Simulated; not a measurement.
# Sn7Ce3Ni2, a composed functional +U: a self-consistent calculation at fixed positions

Program: an electronic-structure code (development build), plane waves with its own PAW datasets. The cell matches entry 1525310 of the Crystallography Open Database, at 0.996 times its volume per atom.

## Input

Lengths are in Å, energies in eV and positions fractional. Keys for the starting density, mixing and convergence are left out.

```yaml
crystal:
  lattice:
    - [2.27956873, 13.63746374, 0.0]
    - [2.27956873, -13.63746374, 0.0]
    - [0.0, 0.0, -4.55913746]
  atoms:
    - { symbol: Sn, position: [0.093, 0.907, 0.5] }
    - { symbol: Sn, position: [0.907, 0.093, 0.5] }
    - { symbol: Sn, position: [0.0, 0.0, 0.0] }
    - { symbol: Ce, position: [0.5, 0.5, 0.5] }
    - { symbol: Ce, position: [0.1847, 0.8153, 0.0] }
    - { symbol: Ce, position: [0.8153, 0.1847, 0.0] }
    - { symbol: Ni, position: [0.375, 0.625, 0.5] }
    - { symbol: Ni, position: [0.625, 0.375, 0.5] }
    - { symbol: Sn, position: [0.4107, 0.5893, 0.0] }
    - { symbol: Sn, position: [0.5893, 0.4107, 0.0] }
    - { symbol: Sn, position: [0.2813, 0.7187, 0.5] }
    - { symbol: Sn, position: [0.7187, 0.2813, 0.5] }
kpoints:
  mp_grid: { grid: [4, 4, 4], shift: [0.0, 0.0, 0.5] }
magnetization:
  spin_polarized: false
scf:
  occupations: { method: fermi_dirac }
hamiltonian:
  pseudopotentials: { kind: paw }
  xc:
    exchange: { pbe: { weight: 1.0, kappa: 0.783, mu: 0.247 } }
    correlation: pbe
  hubbard:
    projectors: all-electron-ortho-atomic
    sites:
      - { species: Ce, l: f, u_eff: 6.86 }
      - { species: Ni, l: d, u_eff: 3.13 }
basis:
  ecutwfc: 420
```

## Result

- Free energy: -73831.2738 eV per cell, -6152.6062 eV per atom (its zero depends on the PAW datasets)
- Energy extrapolated to zero smearing: -73831.0696 eV per cell
- Valence electrons: 170
- k-points at the start of the run: 14
- Spin: not polarised

Electrons near each atom are the smooth valence density's integral over a sphere (radii in Å: Sn 1.40, Ce 1.40, Ni 1.38). The spheres may overlap, only waves up to 11 Å⁻¹ are summed, and the values aren't ionic charges.

| Atom | Electrons |
|---|---|
| Sn 1 | 12.40 |
| Sn 2 | 12.40 |
| Sn 3 | 12.24 |
| Ce 4 | 9.32 |
| Ce 5 | 9.26 |
| Ce 6 | 9.26 |
| Ni 7 | 18.01 |
| Ni 8 | 18.01 |
| Sn 9 | 12.39 |
| Sn 10 | 12.39 |
| Sn 11 | 12.40 |
| Sn 12 | 12.40 |

Eigenvalues of the Hubbard occupation matrices (for one spin):

- Ce 4 4f: 0.00 0.00 0.00 0.01 0.01 0.01 0.46
- Ce 5 4f: 0.00 0.00 0.00 0.00 0.00 0.01 0.48
- Ce 6 4f: 0.00 0.00 0.00 0.00 0.00 0.01 0.48
- Ni 7 3d: 0.85 0.90 0.92 0.93 0.94
- Ni 8 3d: 0.85 0.90 0.92 0.93 0.94

Long-wave Fourier components of the smooth valence density, as its integral over the cell times exp(-iG·r), in electrons:

| h k l | d, Å | Re | Im |
|---|---|---|---|
| 1 -1 0 | 13.637 | 6.75 | 0.00 |
| 2 -2 0 | 6.819 | -28.3 | 0.00 |
| 0 0 1 | 4.559 | -35.0 | 0.00 |
| 3 -3 0 | 4.546 | -19.0 | 0.00 |
| 0 1 0 | 4.497 | -17.7 | 0.00 |
| 1 0 0 | 4.497 | -17.7 | 0.00 |
| 1 -1 1 | 4.324 | 13.6 | 0.00 |
| 1 -1 -1 | 4.324 | 13.6 | 0.00 |
| 1 -2 0 | 4.075 | 22.2 | 0.00 |
| 2 -1 0 | 4.075 | 22.2 | 0.00 |
| 2 -2 1 | 3.790 | 20.4 | 0.00 |
| 2 -2 -1 | 3.790 | 20.4 | 0.00 |
| 2 -3 0 | 3.498 | 18.3 | 0.00 |
| 3 -2 0 | 3.498 | 18.3 | 0.00 |

This state isn't known to be the ground state.
